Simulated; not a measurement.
# In2Se4Nb2, r2SCAN: a self-consistent calculation at fixed positions

Program: an electronic-structure code (development build), plane waves with its own PAW datasets. The cell is a known structure type with other elements put in, then strained and with its atoms displaced. It was generated, and needn't be a real material.

## Input

Lengths are in Å, energies in eV and positions fractional. Keys for the starting density, mixing and convergence are left out.

```yaml
crystal:
  lattice:
    - [3.322868, -0.016092, 0.01083]
    - [-1.67537, 2.86966, -8.7e-05]
    - [0.053031, 0.030123, 16.324955]
  atoms:
    - { symbol: In, position: [0.02608, 0.983526, 0.97915] }
    - { symbol: In, position: [0.048637, 0.052576, 0.505291] }
    - { symbol: Se, position: [0.30387, 0.66477, 0.148636] }
    - { symbol: Se, position: [0.658752, 0.305608, 0.646386] }
    - { symbol: Se, position: [0.360564, 0.629131, 0.340448] }
    - { symbol: Se, position: [0.7601, 0.389012, 0.843871] }
    - { symbol: Nb, position: [0.991275, 0.0291, 0.255797] }
    - { symbol: Nb, position: [0.930276, 0.979836, 0.749997] }
kpoints:
  mp_grid: { grid: [6, 6, 2], shift: [0.5, 0.5, 0.0] }
magnetization:
  spin_polarized: false
scf:
  occupations: { method: fermi_dirac }
  lower_state_search: "off"
hamiltonian:
  pseudopotentials: { kind: paw }
  xc: r2scan
basis:
  ecutwfc: 500
```

## Result

- Free energy: -42265.7236 eV per cell, -5283.2154 eV per atom (its zero depends on the PAW datasets)
- Energy extrapolated to zero smearing: -42265.6847 eV per cell
- Valence electrons: 116
- k-points at the start of the run: 36
- Spin: not polarised

Electrons near each atom are the smooth valence density's integral over a sphere (radii in Å: In 1.40, Se 1.40, Nb 1.40). The spheres may overlap, only waves up to 11 Å⁻¹ are summed, and the values aren't ionic charges.

| Atom | Electrons |
|---|---|
| In 1 | 11.38 |
| In 2 | 11.38 |
| Se 3 | 15.25 |
| Se 4 | 15.39 |
| Se 5 | 15.75 |
| Se 6 | 15.66 |
| Nb 7 | 11.96 |
| Nb 8 | 11.84 |

Long-wave Fourier components of the smooth valence density, as the integral over the cell of the density times exp(-iG·r), in electrons:

| h k l | d, Å | Re | Im |
|---|---|---|---|
| 0 0 1 | 16.325 | -0.45 | 1.75 |
| 0 0 2 | 8.162 | -20.7 | 1.76 |
| 0 0 3 | 5.441 | 0.30 | 6.51 |
| 0 0 4 | 4.081 | -3.75 | -2.89 |
| 0 0 5 | 3.265 | -3.33 | 6.16 |
| 1 -1 0 | 2.886 | 4.95 | 4.37 |
| 0 1 0 | 2.861 | 2.29 | -1.89 |
| 1 0 0 | 2.861 | 10.9 | 1.07 |
| 1 -1 1 | 2.844 | 24.1 | -5.76 |
| 1 -1 -1 | 2.840 | -32.2 | 1.54 |
| 1 0 1 | 2.822 | -27.3 | 4.99 |
| 0 1 1 | 2.820 | 23.6 | 8.59 |
| 0 1 -1 | 2.817 | -26.6 | 4.47 |
| 1 0 -1 | 2.815 | 37.8 | -5.11 |

This state isn't known to be the ground state.
